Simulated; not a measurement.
# O8Cr3Rb, a composed functional: a self-consistent calculation at fixed positions

Program: an electronic-structure code (development build), plane waves with its own PAW datasets. The cell is a known structure type with other elements put in, then strained and with its atoms displaced. It was generated, and needn't be a real material.

## Input

Lengths are in Å, energies in eV and positions fractional. Keys for the starting density, mixing and convergence are left out.

```yaml
crystal:
  lattice:
    - [4.327245, 2.81778, -0.074613]
    - [4.374476, -2.892032, 0.020487]
    - [0.943861, 0.124402, -7.999703]
  atoms:
    - { symbol: O, position: [0.233721, 0.22346, 0.447764] }
    - { symbol: O, position: [0.762543, 0.780133, 0.544823] }
    - { symbol: O, position: [0.27961, 0.76643, 0.685025] }
    - { symbol: O, position: [0.222599, 0.752039, 0.310159] }
    - { symbol: O, position: [0.72587, 0.22155, 0.317152] }
    - { symbol: O, position: [0.773594, 0.26332, 0.689693] }
    - { symbol: Cr, position: [0.001907, 0.001837, 0.507402] }
    - { symbol: Cr, position: [0.630723, 0.617806, 0.700362] }
    - { symbol: Cr, position: [0.376573, 0.382311, 0.306249] }
    - { symbol: Rb, position: [0.002338, 0.990176, 0.001438] }
    - { symbol: O, position: [0.67536, 0.681302, 0.886933] }
    - { symbol: O, position: [0.323216, 0.307017, 0.102658] }
kpoints:
  mp_grid: { grid: [4, 4, 3], shift: [0.0, 0.5, 0.0] }
magnetization:
  spin_polarized: false
scf:
  occupations: { method: fermi_dirac }
  lower_state_search: "off"
hamiltonian:
  pseudopotentials: { kind: paw }
  xc: { exchange: { rpw86: 0.6, slater: 0.4 }, correlation: lyp }
basis:
  ecutwfc: 420
```

## Result

- Free energy: -17824.6905 eV per cell, -1485.3909 eV per atom (its zero depends on the PAW datasets)
- Energy extrapolated to zero smearing: -17824.5339 eV per cell
- Valence electrons: 99
- k-points at the start of the run: 24
- Spin: not polarised

Electrons near each atom are the smooth valence density's integral over a sphere (radii in Å: O 0.95, Cr 1.40, Rb 1.40). The spheres may overlap, only waves up to 11 Å⁻¹ are summed, and the values aren't ionic charges.

| Atom | Electrons |
|---|---|
| O 1 | 5.70 |
| O 2 | 5.65 |
| O 3 | 5.65 |
| O 4 | 5.58 |
| O 5 | 5.64 |
| O 6 | 5.65 |
| Cr 7 | 13.52 |
| Cr 8 | 16.35 |
| Cr 9 | 15.80 |
| Rb 10 | 7.43 |
| O 11 | 5.60 |
| O 12 | 5.45 |

Long-wave Fourier components of the smooth valence density, as the integral over the cell of the density times exp(-iG·r), in electrons:

| h k l | d, Å | Re | Im |
|---|---|---|---|
| 0 0 1 | 7.990 | -24.4 | 0.73 |
| 0 1 0 | 4.807 | -0.17 | 0.17 |
| 1 0 0 | 4.716 | -2.14 | 0.15 |
| 1 1 0 | 4.317 | 20.9 | -0.43 |
| 1 0 1 | 4.242 | -28.4 | 0.04 |
| 0 1 1 | 4.195 | -27.8 | -0.39 |
| 0 1 -1 | 4.047 | 17.1 | 1.17 |
| 1 1 1 | 4.011 | 20.1 | 0.36 |
| 0 0 2 | 3.995 | -4.36 | 0.19 |
| 1 0 -1 | 3.902 | 18.5 | -0.36 |
| 1 1 -1 | 3.616 | -36.0 | -0.20 |
| 1 0 2 | 3.202 | 29.3 | -2.39 |
| 0 1 2 | 3.136 | 29.7 | -1.84 |
| 1 1 2 | 3.132 | -14.3 | 0.36 |

This state isn't known to be the ground state. Spin polarisation was switched off, and a magnetic state may lie much lower.
